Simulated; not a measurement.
# Se4F6Au2, LDA with spin-orbit coupling: a self-consistent calculation at fixed positions

Program: an electronic-structure code (development build), plane waves with its own PAW datasets. The cell is a known structure type with other elements put in, then strained and with its atoms displaced. It was generated, and needn't be a real material.

## Input

Lengths are in Å, energies in eV and positions fractional. Keys for the starting density, mixing and convergence are left out.

```yaml
crystal:
  lattice:
    - [3.671393, 2.088874, 5.335916]
    - [-3.688058, 2.158614, 5.319731]
    - [0.052064, -4.301993, 5.349406]
  atoms:
    - { symbol: Se, position: [0.121886, 0.184733, 0.137108] }
    - { symbol: Se, position: [0.335768, 0.392155, 0.362917] }
    - { symbol: Se, position: [0.852502, 0.882538, 0.830852] }
    - { symbol: Se, position: [0.648386, 0.641287, 0.633539] }
    - { symbol: F, position: [0.979696, 0.542769, 0.250834] }
    - { symbol: F, position: [0.243581, 0.981544, 0.512639] }
    - { symbol: F, position: [0.549273, 0.274802, 0.911582] }
    - { symbol: F, position: [0.003923, 0.456522, 0.755408] }
    - { symbol: F, position: [0.792813, 0.026032, 0.454498] }
    - { symbol: F, position: [0.484667, 0.708966, 0.065196] }
    - { symbol: Au, position: [0.970422, 0.002083, 0.038921] }
    - { symbol: Au, position: [0.50474, 0.435839, 0.532172] }
kpoints:
  mp_grid: { grid: [3, 3, 3], shift: [0.0, 0.5, 0.5] }
magnetization:
  noncollinear: true
  spin_orbit: true
scf:
  occupations: { method: gaussian, width: 0.1765 }
hamiltonian:
  pseudopotentials: { kind: paw_fr }
  xc: lda
basis:
  ecutwfc: 420
```

## Result

- Free energy: -52080.7255 eV per cell, -4340.0605 eV per atom (its zero depends on the PAW datasets)
- Energy extrapolated to zero smearing: -52080.6466 eV per cell
- Valence electrons: 144
- k-points at the start of the run: 14
- Spin: spinor wavefunctions, with every site's spin moment under 0.01 μB

Electrons near each atom are the smooth valence density's integral over a sphere (radii in Å: Se 1.40, F 0.96, Au 1.40). The spheres may overlap, only waves up to 11 Å⁻¹ are summed, and the values aren't ionic charges.

| Atom | Electrons |
|---|---|
| Se 1 | 14.52 |
| Se 2 | 14.89 |
| Se 3 | 14.45 |
| Se 4 | 14.43 |
| F 5 | 6.50 |
| F 6 | 6.48 |
| F 7 | 6.51 |
| F 8 | 6.49 |
| F 9 | 6.51 |
| F 10 | 6.49 |
| Au 11 | 17.74 |
| Au 12 | 17.99 |

Long-wave Fourier components of the smooth valence density, as its integral over the cell times exp(-iG·r), in electrons:

| h k l | d, Å | Re | Im |
|---|---|---|---|
| 0 0 1 | 5.976 | -3.73 | 0.21 |
| 0 1 0 | 5.958 | -4.85 | -8.44 |
| 1 0 0 | 5.891 | 4.99 | 6.02 |
| 1 1 1 | 5.335 | -1.59 | -4.08 |
| 1 0 1 | 5.034 | 6.92 | -5.52 |
| 1 1 0 | 4.994 | 15.1 | 7.89 |
| 0 1 1 | 4.966 | 13.8 | -0.31 |
| 0 1 -1 | 3.732 | 49.1 | 2.13 |
| 1 -1 0 | 3.679 | 60.5 | 6.88 |
| 1 0 -1 | 3.672 | 59.3 | 10.7 |
| 1 1 2 | 3.407 | -11.3 | -5.30 |
| 1 2 1 | 3.388 | -13.6 | 14.4 |
| 2 1 1 | 3.383 | -4.90 | 0.80 |
| 1 -1 1 | 3.160 | 7.86 | 9.83 |

This state isn't known to be the ground state.
